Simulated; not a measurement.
# Li2Mn4O8, a composed functional: a self-consistent calculation at fixed positions

Program: an electronic-structure code (development build), plane waves with its own PAW datasets. The cell matches entry 1514029 of the Crystallography Open Database, at 1.016 times its volume per atom.

## Input

Lengths are in Å, energies in eV and positions fractional. Keys for the starting density, mixing and convergence are left out.

```yaml
crystal:
  lattice:
    - [0.0, 4.14543577, 4.14543577]
    - [4.14543577, 0.0, 4.14543577]
    - [4.14543577, 4.14543577, 0.0]
  atoms:
    - { symbol: Li, position: [0.125, 0.125, 0.125] }
    - { symbol: Li, position: [0.875, 0.875, 0.875] }
    - { symbol: Mn, position: [0.5, 0.5, 0.5] }
    - { symbol: Mn, position: [0.0, 0.5, 0.5] }
    - { symbol: Mn, position: [0.5, 0.5, 0.0] }
    - { symbol: Mn, position: [0.5, 0.0, 0.5] }
    - { symbol: O, position: [0.26122, 0.26122, 0.26122] }
    - { symbol: O, position: [0.28366, 0.73878, 0.73878] }
    - { symbol: O, position: [0.26122, 0.26122, 0.71634] }
    - { symbol: O, position: [0.73878, 0.28366, 0.73878] }
    - { symbol: O, position: [0.71634, 0.26122, 0.26122] }
    - { symbol: O, position: [0.73878, 0.73878, 0.73878] }
    - { symbol: O, position: [0.26122, 0.71634, 0.26122] }
    - { symbol: O, position: [0.73878, 0.73878, 0.28366] }
kpoints:
  mp_grid: { grid: [4, 4, 4], shift: [0.0, 0.0, 0.0] }
magnetization:
  spin_polarized: false
scf:
  occupations: { method: cold, width: 0.2249 }
  lower_state_search: "off"
hamiltonian:
  pseudopotentials: { kind: paw }
  xc: { exchange: r2scan, correlation: pbe }
basis:
  ecutwfc: 500
```

## Result

- Free energy: -20574.0602 eV per cell, -1469.5757 eV per atom (its zero depends on the PAW datasets)
- Energy extrapolated to zero smearing: -20574.0307 eV per cell
- Valence electrons: 114
- k-points at the start of the run: 8
- Spin: not polarised

Electrons near each atom are the smooth valence density's integral over a sphere (radii in Å: Li 1.40, Mn 1.40, O 0.95). The spheres may overlap, only waves up to 11 Å⁻¹ are summed, and the values aren't ionic charges.

| Atom | Electrons |
|---|---|
| Li 1 | 3.56 |
| Li 2 | 3.56 |
| Mn 3 | 15.20 |
| Mn 4 | 15.20 |
| Mn 5 | 15.20 |
| Mn 6 | 15.20 |
| O 7 | 5.71 |
| O 8 | 5.71 |
| O 9 | 5.71 |
| O 10 | 5.71 |
| O 11 | 5.71 |
| O 12 | 5.71 |
| O 13 | 5.71 |
| O 14 | 5.71 |

Long-wave Fourier components of the smooth valence density, as its integral over the cell times exp(-iG·r), in electrons:

| h k l | d, Å | Re | Im |
|---|---|---|---|
| 0 0 1 | 4.787 | -26.3 | 0.00 |
| 0 1 0 | 4.787 | -26.3 | 0.00 |
| 1 0 0 | 4.787 | -26.3 | 0.00 |
| 1 1 1 | 4.787 | 26.3 | 0.00 |
| 0 1 -1 | 2.931 | 4.46 | 0.00 |
| 1 0 -1 | 2.931 | 4.46 | 0.00 |
| 1 1 2 | 2.931 | -4.46 | 0.00 |
| 1 2 1 | 2.931 | -4.46 | 0.00 |
| 1 -1 0 | 2.931 | 4.46 | 0.00 |
| 2 1 1 | 2.931 | -4.46 | 0.00 |
| 0 1 2 | 2.500 | -19.4 | 0.00 |
| 0 2 1 | 2.500 | -19.4 | 0.00 |
| 1 0 2 | 2.500 | -19.4 | 0.00 |
| 1 1 -1 | 2.500 | 19.4 | 0.00 |

This state isn't known to be the ground state.
